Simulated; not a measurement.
# MnNi, PBE with spin-orbit coupling: a self-consistent calculation at fixed positions

Program: an electronic-structure code (development build), plane waves with its own PAW datasets. The cell is a known structure type with other elements put in, at an estimated volume, with no exact symmetry. It was generated, and needn't be a real material.

## Input

Lengths are in Å, energies in eV and positions fractional. Keys for the starting density, mixing and convergence are left out.

```yaml
crystal:
  lattice:
    - [2.68225731, -0.03700768, 0.1016886]
    - [0.12652928, 2.56908054, -0.04592559]
    - [0.02539384, 0.03442111, 3.6641957]
  atoms:
    - { symbol: Mn, position: [0.008326863, 0.994026271, 0.97152023], spin: 3.2, spin_axis: [0.0, 0.0, 1.0] }
    - { symbol: Ni, position: [0.493190633, 0.494726107, 0.4922221], spin: 1.42, spin_axis: [0.25846, 0.0, -0.96602] }
kpoints:
  mp_grid: { grid: [7, 7, 5], shift: [0.5, 0.0, 0.0] }
magnetization:
  noncollinear: true
  spin_orbit: true
scf:
  occupations: { method: fermi_dirac, width: 0.0637 }
hamiltonian:
  pseudopotentials: { kind: paw_fr }
  xc: pbe
basis:
  ecutwfc: 420
```

## Result

The moments were held by a constraint that the input above leaves out: spin_locking {"lock_directions": true}.

- Free energy: -9738.7328 eV per cell, -4869.3664 eV per atom (its zero depends on the PAW datasets)
- Energy extrapolated to zero smearing: -9738.7060 eV per cell
- Valence electrons: 33
- k-points at the start of the run: 245
- Spin: spinor wavefunctions
- Total spin moment of the cell: about (0.0, 0.0, 3.1) μB

Electrons near each atom are the smooth valence density's integral over a sphere (radii in Å: Mn 1.40, Ni 1.38). The spheres may overlap, only waves up to 11 Å⁻¹ are summed, and the values aren't ionic charges. The spin moments are the program's own, under a smooth weight round each atom that overlaps its neighbours', so an atom can show some of a neighbour's spin and they needn't add up to the total.

| Atom | Electrons | Spin moment (x, y, z), μB |
|---|---|---|
| Mn 1 | 14.54 | 0.00, 0.00, 2.91 |
| Ni 2 | 17.78 | 0.00, 0.00, 0.05 |

Long-wave Fourier components of the smooth valence density, as the integral over the cell of the density times exp(-iG·r), in electrons:

| h k l | d, Å | Re | Im |
|---|---|---|---|
| 0 0 1 | 3.661 | -3.40 | 1.34 |
| 1 0 0 | 2.680 | -3.20 | -1.06 |
| 0 1 0 | 2.571 | -3.20 | -0.06 |
| 1 0 1 | 2.210 | 19.4 | 2.07 |
| 1 0 -1 | 2.118 | 18.6 | -1.88 |
| 0 1 -1 | 2.114 | 18.7 | -1.28 |
| 0 1 1 | 2.094 | 18.4 | 2.56 |
| 1 1 0 | 1.889 | 16.9 | 0.65 |
| 0 0 2 | 1.830 | 16.0 | 3.33 |
| 1 -1 0 | 1.824 | 16.4 | -0.51 |
| 1 1 1 | 1.696 | -2.76 | -0.10 |
| 1 1 -1 | 1.662 | -2.82 | -1.40 |
| 1 -1 1 | 1.657 | -2.73 | 0.02 |
| 1 -1 -1 | 1.608 | -2.87 | -1.20 |
